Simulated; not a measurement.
# Ga4Se6, HSE06: a self-consistent calculation at fixed positions

Program: an electronic-structure code (development build), plane waves with its own PAW datasets. The cell is a known structure type with other elements put in, then strained and with its atoms displaced. It was generated, and needn't be a real material.

## Input

Lengths are in Å, energies in eV and positions fractional. Keys for the starting density, mixing and convergence are left out.

```yaml
crystal:
  lattice:
    - [0.079075, 6.71396, 0.156722]
    - [5.807595, -3.28831, -0.008992]
    - [3.751019, -0.10229, -6.319303]
  atoms:
    - { symbol: Ga, position: [0.446067, 0.070176, 0.873555] }
    - { symbol: Ga, position: [0.631943, 0.078233, 0.383241] }
    - { symbol: Ga, position: [0.143462, 0.389374, 0.88739] }
    - { symbol: Ga, position: [0.257184, 0.377937, 0.382467] }
    - { symbol: Se, position: [0.096084, 0.994666, 0.009723] }
    - { symbol: Se, position: [0.9058, 0.992365, 0.536759] }
    - { symbol: Se, position: [0.256358, 0.688854, 0.493054] }
    - { symbol: Se, position: [0.446971, 0.695907, 0.998483] }
    - { symbol: Se, position: [0.741413, 0.327594, 0.002245] }
    - { symbol: Se, position: [0.590355, 0.365004, 0.501649] }
kpoints:
  mp_grid: { grid: [2, 2, 2], shift: [0, 0, 0] }
magnetization:
  spin_polarized: false
scf:
  occupations: { method: fermi_dirac, width: 0.1018 }
hamiltonian:
  pseudopotentials: { kind: paw }
  xc: hse06
basis:
  ecutwfc: 420
```

## Result

The hybrid ran on the mesh above. Its free energy and density were then corrected to a 3×4×3 mesh, by adding the change that a PBE run showed between the two meshes.

- Free energy: -47963.0530 eV per cell, -4796.3053 eV per atom (its zero depends on the PAW datasets)
- Valence electrons: 148
- k-points at the start of the run: 8
- Spin: not polarised

Electrons near each atom are the smooth valence density's integral over a sphere (radii in Å: Ga 1.40, Se 1.40). The spheres may overlap, only waves up to 11 Å⁻¹ are summed, and the values aren't ionic charges.

| Atom | Electrons |
|---|---|
| Ga 1 | 12.39 |
| Ga 2 | 12.17 |
| Ga 3 | 12.08 |
| Ga 4 | 12.14 |
| Se 5 | 15.18 |
| Se 6 | 15.15 |
| Se 7 | 15.09 |
| Se 8 | 15.18 |
| Se 9 | 15.10 |
| Se 10 | 15.11 |

Long-wave Fourier components of the smooth valence density, as the integral over the cell of the density times exp(-iG·r), in electrons:

| h k l | d, Å | Re | Im |
|---|---|---|---|
| 0 0 1 | 6.358 | 0.11 | 2.13 |
| 1 0 0 | 5.707 | -15.0 | -12.8 |
| 0 1 1 | 5.534 | 2.42 | 2.00 |
| 1 -1 0 | 5.482 | -9.29 | 12.4 |
| 0 1 0 | 5.060 | 5.71 | -20.2 |
| 1 -1 -1 | 4.982 | -9.07 | -4.92 |
| 1 0 1 | 4.878 | 5.93 | -2.69 |
| 1 0 -1 | 3.811 | -1.17 | -9.81 |
| 0 1 2 | 3.634 | 19.9 | -2.27 |
| 1 -1 1 | 3.634 | -1.05 | -6.28 |
| 1 1 1 | 3.401 | -3.85 | -50.6 |
| 2 -1 0 | 3.354 | 50.7 | -1.72 |
| 1 -2 -1 | 3.336 | 2.69 | -58.0 |
| 0 1 -1 | 3.245 | 2.64 | -3.17 |

This state isn't known to be the ground state.
